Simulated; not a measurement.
# Ge8Lu4Ir4, PBE: a self-consistent calculation at fixed positions

Program: an electronic-structure code (development build), plane waves with its own PAW datasets. The cell is a known structure type with other elements put in, then strained and with its atoms displaced. It was generated, and needn't be a real material.

## Input

Lengths are in Å, energies in eV and positions fractional. Keys for the starting density, mixing and convergence are left out.

```yaml
crystal:
  lattice:
    - [-0.093991, 0.031065, 8.950222]
    - [4.255439, 0.007776, -0.044649]
    - [2.189354, 7.937908, -4.469654]
  atoms:
    - { symbol: Ge, position: [0.6004, 0.416267, 0.191754] }
    - { symbol: Ge, position: [0.414036, 0.613019, 0.825429] }
    - { symbol: Lu, position: [0.731477, 0.812997, 0.458402] }
    - { symbol: Lu, position: [0.266701, 0.242151, 0.546894] }
    - { symbol: Ge, position: [0.622792, 0.221483, 0.565755] }
    - { symbol: Ge, position: [0.059596, 0.752724, 0.429379] }
    - { symbol: Ge, position: [0.366138, 0.775066, 0.42453] }
    - { symbol: Ge, position: [0.939414, 0.292763, 0.573885] }
    - { symbol: Ir, position: [0.369518, 0.365942, 0.273096] }
    - { symbol: Ir, position: [0.10658, 0.673176, 0.714237] }
    - { symbol: Ir, position: [0.606984, 0.667007, 0.705273] }
    - { symbol: Ir, position: [0.889375, 0.310825, 0.279663] }
    - { symbol: Ge, position: [0.072783, 0.44981, 0.149242] }
    - { symbol: Ge, position: [0.918902, 0.546336, 0.861381] }
    - { symbol: Lu, position: [0.250504, 0.035706, 0.983772] }
    - { symbol: Lu, position: [0.722753, 0.024707, 0.975637] }
kpoints:
  mp_grid: { grid: [3, 5, 3], shift: [0.0, 0.0, 0.5] }
magnetization:
  spin_polarized: false
scf:
  occupations: { method: fermi_dirac }
  lower_state_search: "off"
hamiltonian:
  pseudopotentials: { kind: paw }
  xc: pbe
basis:
  ecutwfc: 420
```

## Result

- Free energy: -141038.8226 eV per cell, -8814.9264 eV per atom (its zero depends on the PAW datasets)
- Energy extrapolated to zero smearing: -141038.7323 eV per cell
- Valence electrons: 280
- k-points at the start of the run: 23
- Spin: not polarised

Electrons near each atom are the smooth valence density's integral over a sphere (radii in Å: Ge 1.40, Lu 1.40, Ir 1.40). The spheres may overlap, only waves up to 11 Å⁻¹ are summed, and the values aren't ionic charges.

| Atom | Electrons |
|---|---|
| Ge 1 | 13.17 |
| Ge 2 | 13.16 |
| Lu 3 | 23.19 |
| Lu 4 | 23.16 |
| Ge 5 | 13.33 |
| Ge 6 | 13.41 |
| Ge 7 | 13.36 |
| Ge 8 | 13.42 |
| Ir 9 | 16.24 |
| Ir 10 | 16.24 |
| Ir 11 | 16.31 |
| Ir 12 | 16.22 |
| Ge 13 | 13.29 |
| Ge 14 | 13.15 |
| Lu 15 | 22.68 |
| Lu 16 | 22.72 |

Long-wave Fourier components of the smooth valence density, as its integral over the cell times exp(-iG·r), in electrons:

| h k l | d, Å | Re | Im |
|---|---|---|---|
| 0 0 1 | 7.949 | -32.0 | 4.52 |
| 1 0 0 | 7.822 | -0.23 | -0.71 |
| 1 0 -1 | 7.775 | -0.73 | 1.36 |
| 1 0 1 | 4.574 | 2.09 | -2.46 |
| 1 0 -2 | 4.546 | 6.75 | 2.11 |
| 2 0 -1 | 4.474 | -23.2 | -2.12 |
| 0 1 1 | 4.114 | -15.0 | -2.15 |
| 0 1 0 | 4.106 | -16.4 | -6.19 |
| 0 0 2 | 3.975 | 34.0 | 7.40 |
| 2 0 0 | 3.911 | -33.2 | -6.55 |
| 2 0 -2 | 3.887 | -23.8 | 3.71 |
| 1 -1 -1 | 3.874 | -16.8 | -3.56 |
| 1 1 0 | 3.812 | -21.1 | 3.49 |
| 1 -1 -2 | 3.483 | 12.3 | 2.27 |

This state isn't known to be the ground state.
